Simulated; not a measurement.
# H2Br2Hg2, PBEsol: a self-consistent calculation at fixed positions

Program: an electronic-structure code (development build), plane waves with its own PAW datasets. The cell is a known structure type with other elements put in, then strained and with its atoms displaced. It was generated, and needn't be a real material.

## Input

Lengths are in Å, energies in eV and positions fractional. Keys for the starting density, mixing and convergence are left out.

```yaml
crystal:
  lattice:
    - [3.953513, 0.023841, -0.033206]
    - [0.023841, 3.999943, -0.03656]
    - [-0.063743, -0.070181, 7.701153]
  atoms:
    - { symbol: H, position: [0.999882, 0.477422, 0.179067], spin: 0.1667 }
    - { symbol: H, position: [0.513772, 0.003694, 0.816137], spin: 0.1667 }
    - { symbol: Br, position: [0.001586, 0.51416, 0.620842], spin: 0.1667 }
    - { symbol: Br, position: [0.517641, 0.995825, 0.393315], spin: 0.1667 }
    - { symbol: Hg, position: [0.999299, 0.000881, 0.006271], spin: 0.1667 }
    - { symbol: Hg, position: [0.529153, 0.502677, 0.005061], spin: 0.1667 }
kpoints:
  mp_grid: { grid: [5, 5, 3], shift: [0.0, 0.5, 0.5] }
magnetization:
  spin_polarized: true
scf:
  occupations: { method: fermi_dirac, width: 0.0365 }
hamiltonian:
  pseudopotentials: { kind: paw }
  xc: pbesol
basis:
  ecutwfc: 420
total_charge: -1.0
```

## Result

- Free energy: -32829.5327 eV per cell, -5471.5888 eV per atom (its zero depends on the PAW datasets)
- Energy extrapolated to zero smearing: -32829.5247 eV per cell
- Valence electrons: 57
- k-points at the start of the run: 38
- Spin: collinear, with every site's spin moment under 0.01 μB

Electrons near each atom are the smooth valence density's integral over a sphere (radii in Å: H 0.66, Br 1.40, Hg 1.40). The spheres may overlap, only waves up to 11 Å⁻¹ are summed, and the values aren't ionic charges.

| Atom | Electrons |
|---|---|
| H 1 | 0.48 |
| H 2 | 0.46 |
| Br 3 | 6.00 |
| Br 4 | 6.00 |
| Hg 5 | 18.66 |
| Hg 6 | 18.66 |

Long-wave Fourier components of the smooth valence density, as its integral over the cell times exp(-iG·r), in electrons:

| h k l | d, Å | Re | Im |
|---|---|---|---|
| 0 0 1 | 7.699 | 28.2 | -0.88 |
| 0 1 0 | 3.999 | 0.04 | 0.54 |
| 1 0 0 | 3.953 | 0.27 | 3.28 |
| 0 0 2 | 3.850 | 29.6 | -2.22 |
| 0 1 -1 | 3.576 | -0.01 | 3.66 |
| 1 0 -1 | 3.540 | 0.14 | -1.20 |
| 0 1 1 | 3.523 | -0.48 | -3.98 |
| 1 0 1 | 3.493 | 0.76 | 5.85 |
| 1 1 0 | 2.828 | 17.4 | -1.93 |
| 0 1 -2 | 2.799 | 0.29 | -5.36 |
| 1 -1 0 | 2.795 | 17.3 | -1.57 |
| 1 0 -2 | 2.781 | -0.04 | 8.06 |
| 0 1 2 | 2.749 | 0.49 | 5.60 |
| 1 0 2 | 2.735 | -0.39 | -3.52 |

This state isn't known to be the ground state.
